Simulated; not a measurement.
# Mg2Si2O6, a composed functional: a self-consistent calculation at fixed positions

Program: an electronic-structure code (development build), plane waves with its own PAW datasets. The cell is strained, with displaced atoms. It was generated, and needn't be a real material.

## Input

Lengths are in Å, energies in eV and positions fractional. Keys for the starting density, mixing and convergence are left out.

```yaml
crystal:
  lattice:
    - [2.352247, 4.116167, -0.0228]
    - [-2.295456, 4.083379, -0.045949]
    - [-2.292262, 1.312258, 4.606882]
  atoms:
    - { symbol: Mg, position: [0.373428, 0.272344, 0.067546] }
    - { symbol: Mg, position: [0.642934, 0.721816, 0.89582] }
    - { symbol: Si, position: [0.209474, 0.668597, 0.468195] }
    - { symbol: Si, position: [0.835522, 0.345776, 0.535843] }
    - { symbol: O, position: [0.537432, 0.294254, 0.688305] }
    - { symbol: O, position: [0.208192, 0.820161, 0.718467] }
    - { symbol: O, position: [0.946054, 0.446045, 0.737527] }
    - { symbol: O, position: [0.435385, 0.759404, 0.291593] }
    - { symbol: O, position: [0.795135, 0.114803, 0.29369] }
    - { symbol: O, position: [0.01839, 0.522173, 0.269274] }
kpoints:
  mp_grid: { grid: [3, 3, 2], shift: [0, 0, 0] }
magnetization:
  spin_polarized: false
scf:
  occupations: { method: fermi_dirac }
hamiltonian:
  pseudopotentials: { kind: paw }
  xc:
    exchange: pbe
    correlation: pbe
    exx: [{ coeff: 0.203, omega: 0.526 }, { coeff: 0.088 }]
basis:
  ecutwfc: 420
```

## Result

The hybrid ran on the mesh above. Its free energy and density were then corrected to a 5×5×4 mesh, by adding the change that a PBE run showed between the two meshes.

- Free energy: -8533.4252 eV per cell, -853.3425 eV per atom (its zero depends on the PAW datasets)
- Valence electrons: 64
- k-points at the start of the run: 10
- Spin: not polarised

Electrons near each atom are the smooth valence density's integral over a sphere (radii in Å: Mg 1.40, Si 1.40, O 0.95). The spheres may overlap, only waves up to 11 Å⁻¹ are summed, and the values aren't ionic charges.

| Atom | Electrons |
|---|---|
| Mg 1 | 9.76 |
| Mg 2 | 9.69 |
| Si 3 | 7.83 |
| Si 4 | 7.10 |
| O 5 | 6.15 |
| O 6 | 5.94 |
| O 7 | 6.06 |
| O 8 | 6.11 |
| O 9 | 5.86 |
| O 10 | 5.88 |

Long-wave Fourier components of the smooth valence density, as the integral over the cell of the density times exp(-iG·r), in electrons:

| h k l | d, Å | Re | Im |
|---|---|---|---|
| 0 0 1 | 4.629 | 2.91 | 1.52 |
| 1 1 0 | 3.949 | -3.28 | -0.49 |
| 1 0 0 | 3.904 | -6.05 | 0.65 |
| 0 1 1 | 3.843 | -3.70 | -3.94 |
| 1 0 -1 | 3.509 | -5.86 | 0.52 |
| 1 1 1 | 3.504 | -6.46 | 1.44 |
| 0 1 0 | 3.504 | -8.62 | 0.40 |
| 1 1 -1 | 2.671 | -15.0 | -0.65 |
| 1 0 1 | 2.641 | -8.68 | -1.26 |
| 0 1 2 | 2.606 | -11.4 | -2.56 |
| 2 1 0 | 2.370 | 1.79 | -3.49 |
| 1 2 1 | 2.341 | 4.69 | -2.67 |
| 1 -1 -1 | 2.324 | 2.84 | -2.70 |
| 0 0 2 | 2.315 | -13.3 | 1.37 |

This state isn't known to be the ground state.
